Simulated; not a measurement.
# CuMn3N, a composed functional: a self-consistent calculation at fixed positions

Program: an electronic-structure code (development build), plane waves with its own PAW datasets. The cell is a known structure type with other elements put in, then strained and with its atoms displaced. It was generated, and needn't be a real material.

## Input

Lengths are in Å, energies in eV and positions fractional. Keys for the starting density, mixing and convergence are left out.

```yaml
crystal:
  lattice:
    - [3.887712, -0.017022, -0.000649]
    - [-0.017022, 3.911771, 0.001435]
    - [-0.000649, 0.001435, 3.853557]
  atoms:
    - { symbol: Cu, position: [0.996009, 0.023506, 0.001575], spin: 1.0 }
    - { symbol: Mn, position: [0.997249, 0.501627, 0.496954], spin: -4.5 }
    - { symbol: Mn, position: [0.507567, 0.007468, 0.497295], spin: 4.5 }
    - { symbol: Mn, position: [0.484545, 0.512723, 0.985771], spin: -4.5 }
    - { symbol: "N", position: [0.495178, 0.455899, 0.48568] }
kpoints:
  mp_grid: { grid: [3, 3, 3], shift: [0, 0, 0] }
magnetization:
  spin_polarized: true
scf:
  occupations: { method: fermi_dirac }
hamiltonian:
  pseudopotentials: { kind: paw }
  xc:
    exchange: pbe
    correlation: pbe
    exx: { coeff: 0.147, omega: 0.131 }
basis:
  ecutwfc: 420
```

## Result

The hybrid ran on the mesh above. Its free energy and density were then corrected to a 5×5×5 mesh, by adding the change that a PBE run showed between the two meshes.

- Free energy: -18703.4764 eV per cell, -3740.6953 eV per atom (its zero depends on the PAW datasets)
- Valence electrons: 69
- k-points at the start of the run: 14
- Spin: collinear
- Total spin moment of the cell: about -3.3 μB

Electrons near each atom are the smooth valence density's integral over a sphere (radii in Å: Cu 1.40, Mn 1.40, N 1.02). The spheres may overlap, only waves up to 11 Å⁻¹ are summed, and the values aren't ionic charges. The spin moments are the program's own, from other spheres that don't overlap.

| Atom | Electrons | Spin moment, μB |
|---|---|---|
| Cu 1 | 18.70 | -0.01 |
| Mn 2 | 14.87 | -3.17 |
| Mn 3 | 15.04 | 2.88 |
| Mn 4 | 14.86 | -3.15 |
| N 5 | 5.32 | 0.03 |

Long-wave Fourier components of the smooth valence density, as its integral over the cell times exp(-iG·r), in electrons:

| h k l | d, Å | Re | Im |
|---|---|---|---|
| 0 1 0 | 3.912 | 0.34 | -2.97 |
| 1 0 0 | 3.888 | 0.43 | -0.10 |
| 0 0 1 | 3.854 | 0.36 | 0.12 |
| 1 -1 0 | 2.769 | 6.90 | 3.09 |
| 0 1 1 | 2.746 | 6.95 | -0.75 |
| 1 1 0 | 2.745 | 7.11 | 0.29 |
| 0 1 -1 | 2.744 | 7.29 | 0.68 |
| 1 0 -1 | 2.737 | 7.28 | -0.39 |
| 1 0 1 | 2.736 | 7.46 | -1.89 |
| 1 -1 -1 | 2.250 | 34.9 | 3.76 |
| 1 -1 1 | 2.248 | 34.5 | 5.15 |
| 1 1 1 | 2.236 | 34.8 | -2.16 |
| 1 1 -1 | 2.236 | 34.7 | -3.57 |
| 0 2 0 | 1.956 | 34.2 | -4.18 |

This state isn't known to be the ground state.
